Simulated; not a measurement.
# Hg3Br4Ag4S4, BLYP: a self-consistent calculation at fixed positions

Program: an electronic-structure code (development build), plane waves with its own PAW datasets. The cell is a crystal's, with a point defect. It was generated, and needn't be a real material.

## Input

Lengths are in Å, energies in eV and positions fractional. Keys for the starting density, mixing and convergence are left out.

```yaml
crystal:
  lattice:
    - [9.374225, -0.064691, -0.130226]
    - [-0.031252, 4.487076, 0.039202]
    - [-0.127229, 0.079278, 9.313293]
  atoms:
    - { symbol: Hg, position: [0.244999, 0.5124, 0.770066] }
    - { symbol: Hg, position: [0.752055, 0.505181, 0.231556] }
    - { symbol: Br, position: [0.244136, 0.011392, 0.982452] }
    - { symbol: Br, position: [0.739217, 0.999643, 0.013745] }
    - { symbol: Br, position: [0.265895, 0.01335, 0.476967] }
    - { symbol: Br, position: [0.750239, 0.004723, 0.51415] }
    - { symbol: Ag, position: [0.076615, 0.999272, 0.199156] }
    - { symbol: Ag, position: [0.429198, 0.011226, 0.205625] }
    - { symbol: Ag, position: [0.57814, 0.019882, 0.795601] }
    - { symbol: Ag, position: [0.920207, 0.999505, 0.79036] }
    - { symbol: S, position: [0.0052, 0.492033, 0.752543] }
    - { symbol: S, position: [0.48647, 0.492842, 0.749993] }
    - { symbol: S, position: [0.505224, 0.492776, 0.245497] }
    - { symbol: S, position: [0.002171, 0.505189, 0.250562] }
    - { symbol: Hg, position: [0.993939, 0.495301, 0.501528] }
kpoints:
  mp_grid: { grid: [2, 4, 2], shift: [0.0, 0.0, 0.0] }
magnetization:
  spin_polarized: false
scf:
  occupations: { method: fermi_dirac, width: 0.1432 }
  lower_state_search: "off"
hamiltonian:
  pseudopotentials: { kind: paw }
  xc: blyp
basis:
  ecutwfc: 420
```

## Result

- Free energy: -86752.5000 eV per cell, -5783.5000 eV per atom (its zero depends on the PAW datasets)
- Energy extrapolated to zero smearing: -86752.1951 eV per cell
- Valence electrons: 188
- k-points at the start of the run: 12
- Spin: not polarised

Electrons near each atom are the smooth valence density's integral over a sphere (radii in Å: Hg 1.40, Br 1.40, Ag 1.40, S 1.32). The spheres may overlap, only waves up to 11 Å⁻¹ are summed, and the values aren't ionic charges.

| Atom | Electrons |
|---|---|
| Hg 1 | 18.79 |
| Hg 2 | 18.69 |
| Br 3 | 6.12 |
| Br 4 | 6.12 |
| Br 5 | 5.99 |
| Br 6 | 6.02 |
| Ag 7 | 18.11 |
| Ag 8 | 18.07 |
| Ag 9 | 18.07 |
| Ag 10 | 18.08 |
| S 11 | 5.65 |
| S 12 | 5.39 |
| S 13 | 5.40 |
| S 14 | 5.57 |
| Hg 15 | 18.67 |

Long-wave Fourier components of the smooth valence density, as its integral over the cell times exp(-iG·r), in electrons:

| h k l | d, Å | Re | Im |
|---|---|---|---|
| 1 0 0 | 9.371 | 18.4 | 1.25 |
| 0 0 1 | 9.310 | 6.08 | 0.25 |
| 1 0 -1 | 6.697 | -22.8 | -2.24 |
| 1 0 1 | 6.516 | -12.0 | 0.07 |
| 2 0 0 | 4.686 | 17.7 | 0.15 |
| 0 0 2 | 4.655 | -65.9 | -0.83 |
| 0 1 0 | 4.486 | 16.9 | -2.95 |
| 2 0 -1 | 4.232 | -8.96 | -2.97 |
| 1 0 -2 | 4.215 | 18.3 | 1.28 |
| 2 0 1 | 4.140 | -9.13 | -5.21 |
| 1 0 2 | 4.124 | 10.5 | -1.60 |
| 0 1 1 | 4.069 | 28.5 | 0.00 |
| 1 -1 0 | 4.068 | -16.9 | -1.98 |
| 1 1 0 | 4.025 | -15.7 | 3.22 |

This state isn't known to be the ground state.
